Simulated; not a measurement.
# Ag2Ge2Ca, r2SCAN: a self-consistent calculation at fixed positions

Program: an electronic-structure code (development build), plane waves with its own PAW datasets. The cell is strained, with displaced atoms. It was generated, and needn't be a real material.

## Input

Lengths are in Å, energies in eV and positions fractional. Keys for the starting density, mixing and convergence are left out.

```yaml
crystal:
  lattice:
    - [0.053868, 4.394531, 0.018299]
    - [4.445832, 0.053868, -0.009485]
    - [2.261821, 2.201104, -5.469215]
  atoms:
    - { symbol: Ag, position: [0.722618, 0.272429, 0.484118] }
    - { symbol: Ag, position: [0.257858, 0.760714, 0.514967] }
    - { symbol: Ge, position: [0.36879, 0.410792, 0.2097] }
    - { symbol: Ge, position: [0.598537, 0.603186, 0.77791] }
    - { symbol: Ca, position: [0.979435, 0.988014, 0.015836] }
kpoints:
  mp_grid: { grid: [5, 5, 4], shift: [0.5, 0.0, 0.0] }
magnetization:
  spin_polarized: false
scf:
  occupations: { method: fermi_dirac }
  lower_state_search: "off"
hamiltonian:
  pseudopotentials: { kind: paw }
  xc: r2scan
basis:
  ecutwfc: 500
```

## Result

- Free energy: -25636.8487 eV per cell, -5127.3697 eV per atom (its zero depends on the PAW datasets)
- Energy extrapolated to zero smearing: -25636.8287 eV per cell
- Valence electrons: 76
- k-points at the start of the run: 51
- Spin: not polarised

Electrons near each atom are the smooth valence density's integral over a sphere (radii in Å: Ag 1.40, Ge 1.40, Ca 1.40). The spheres may overlap, only waves up to 11 Å⁻¹ are summed, and the values aren't ionic charges.

| Atom | Electrons |
|---|---|
| Ag 1 | 18.11 |
| Ag 2 | 18.11 |
| Ge 3 | 13.03 |
| Ge 4 | 13.04 |
| Ca 5 | 8.31 |

Long-wave Fourier components of the smooth valence density, as its integral over the cell times exp(-iG·r), in electrons:

| h k l | d, Å | Re | Im |
|---|---|---|---|
| 0 0 1 | 5.473 | -19.9 | -0.69 |
| 0 1 1 | 4.125 | -11.4 | 0.11 |
| 0 1 0 | 4.112 | -12.8 | 1.46 |
| 1 0 0 | 4.089 | -13.3 | -1.05 |
| 1 0 1 | 4.065 | -4.83 | -1.95 |
| 1 1 1 | 3.163 | -0.27 | 3.59 |
| 1 -1 0 | 3.087 | -0.25 | -1.06 |
| 0 1 2 | 2.826 | 18.6 | -0.71 |
| 1 0 -1 | 2.819 | 14.5 | 1.79 |
| 0 1 -1 | 2.814 | 15.4 | -0.01 |
| 1 0 2 | 2.795 | 5.45 | 0.50 |
| 1 1 0 | 2.742 | 32.9 | 0.29 |
| 0 0 2 | 2.737 | 11.5 | -2.20 |
| 1 1 2 | 2.736 | 31.1 | -0.37 |

This state isn't known to be the ground state.
